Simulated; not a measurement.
# BaO2, ωPBEh: a self-consistent calculation at fixed positions

Program: an electronic-structure code (development build), plane waves with its own PAW datasets. The cell is a known structure type with other elements put in, then strained and with its atoms displaced. It was generated, and needn't be a real material.

## Input

Lengths are in Å, energies in eV and positions fractional. Keys for the starting density, mixing and convergence are left out.

```yaml
crystal:
  lattice:
    - [-0.00077, 2.788175, 2.784675]
    - [2.784196, -0.000362, 2.784266]
    - [2.786465, 2.790034, -0.00263]
  atoms:
    - { symbol: Ba, position: [0.000662, 0.989075, 0.015308] }
    - { symbol: O, position: [0.240617, 0.242373, 0.258881] }
    - { symbol: O, position: [0.758813, 0.755165, 0.736371] }
kpoints:
  mp_grid: { grid: [3, 3, 3], shift: [0, 0, 0] }
magnetization:
  spin_polarized: false
scf:
  occupations: { method: fermi_dirac }
hamiltonian:
  pseudopotentials: { kind: paw }
  xc: wpbeh
basis:
  ecutwfc: 420
```

## Result

The hybrid ran on the mesh above. Its free energy and density were then corrected to a 6×6×6 mesh, by adding the change that a PBE run showed between the two meshes.

- Free energy: -7080.6270 eV per cell, -2360.2090 eV per atom (its zero depends on the PAW datasets)
- Valence electrons: 22
- k-points at the start of the run: 14
- Spin: not polarised

Electrons near each atom are the smooth valence density's integral over a sphere (radii in Å: Ba 1.40, O 0.95). The spheres may overlap, only waves up to 11 Å⁻¹ are summed, and the values aren't ionic charges.

| Atom | Electrons |
|---|---|
| Ba 1 | 7.63 |
| O 2 | 5.55 |
| O 3 | 5.53 |

Long-wave Fourier components of the smooth valence density, as its integral over the cell times exp(-iG·r), in electrons:

| h k l | d, Å | Re | Im |
|---|---|---|---|
| 0 0 1 | 3.221 | 3.26 | -0.38 |
| 1 0 0 | 3.218 | 4.49 | -0.03 |
| 0 1 0 | 3.217 | 4.32 | 0.25 |
| 1 1 1 | 3.217 | 3.70 | -0.10 |
| 1 0 1 | 2.789 | -5.54 | -0.44 |
| 1 1 0 | 2.786 | -5.48 | 0.11 |
| 0 1 1 | 2.786 | -5.52 | -0.28 |
| 0 1 -1 | 1.972 | 6.77 | 0.09 |
| 1 1 2 | 1.972 | 6.90 | 0.13 |
| 1 0 -1 | 1.971 | 6.74 | 0.00 |
| 1 -1 0 | 1.970 | 6.50 | -0.09 |
| 2 1 1 | 1.970 | 6.52 | 0.12 |
| 1 2 1 | 1.969 | 6.53 | 0.22 |
| 1 0 2 | 1.682 | 0.55 | -0.04 |

This state isn't known to be the ground state.
